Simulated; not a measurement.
# H2O4Ce2, r2SCAN: a self-consistent calculation at fixed positions

Program: an electronic-structure code (development build), plane waves with its own PAW datasets. The cell is a known structure type with other elements put in, at an estimated volume. It was generated, and needn't be a real material.

## Input

Lengths are in Å, energies in eV and positions fractional. Keys for the starting density, mixing and convergence are left out.

```yaml
crystal:
  lattice:
    - [2.675727, 4.296106, 0.0]
    - [2.675727, -4.296106, 0.0]
    - [0.0, 0.0, -4.417518]
  atoms:
    - { symbol: H, position: [0.0, 0.0, 0.0] }
    - { symbol: H, position: [0.0, 0.0, 0.5] }
    - { symbol: O, position: [0.333, 0.167, 0.75] }
    - { symbol: O, position: [0.667, 0.833, 0.25] }
    - { symbol: O, position: [0.167, 0.333, 0.25] }
    - { symbol: O, position: [0.833, 0.667, 0.75] }
    - { symbol: Ce, position: [0.344, 0.656, 0.75] }
    - { symbol: Ce, position: [0.656, 0.344, 0.25] }
kpoints:
  mp_grid: { grid: [4, 4, 4], shift: [0.0, 0.0, 0.0] }
magnetization:
  spin_polarized: false
scf:
  occupations: { method: gaussian, width: 0.2682 }
  lower_state_search: standard
hamiltonian:
  pseudopotentials: { kind: paw }
  xc: r2scan
total_charge: -2
basis:
  ecutwfc: 500
```

## Result

- Free energy: -15465.8713 eV per cell, -1933.2339 eV per atom (its zero depends on the PAW datasets)
- Energy extrapolated to zero smearing: -15465.6871 eV per cell
- Valence electrons: 52
- k-points at the start of the run: 21
- Spin: not polarised

Electrons near each atom are the smooth valence density's integral over a sphere (radii in Å: H 0.66, O 0.95, Ce 1.40). The spheres may overlap, only waves up to 11 Å⁻¹ are summed, and the values aren't ionic charges.

| Atom | Electrons |
|---|---|
| H 1 | 0.43 |
| H 2 | 0.43 |
| O 3 | 5.66 |
| O 4 | 5.66 |
| O 5 | 5.66 |
| O 6 | 5.66 |
| Ce 7 | 9.48 |
| Ce 8 | 9.48 |

Long-wave Fourier components of the smooth valence density, as its integral over the cell times exp(-iG·r), in electrons:

| h k l | d, Å | Re | Im |
|---|---|---|---|
| 0 1 0 | 4.543 | -6.94 | 0.00 |
| 1 0 0 | 4.543 | -6.94 | 0.00 |
| 1 -1 0 | 4.296 | 6.76 | 0.00 |
| 0 1 1 | 3.167 | -8.32 | 0.00 |
| 0 1 -1 | 3.167 | 8.32 | 0.00 |
| 1 0 1 | 3.167 | 8.32 | 0.00 |
| 1 0 -1 | 3.167 | -8.32 | 0.00 |
| 1 -1 1 | 3.080 | 7.07 | 0.00 |
| 1 -1 -1 | 3.080 | -7.07 | 0.00 |
| 1 1 0 | 2.676 | -8.13 | 0.00 |
| 1 -2 0 | 2.525 | 7.28 | 0.00 |
| 2 -1 0 | 2.525 | 7.28 | 0.00 |
| 0 2 0 | 2.271 | -8.27 | 0.00 |
| 2 0 0 | 2.271 | -8.27 | 0.00 |

This state isn't known to be the ground state.
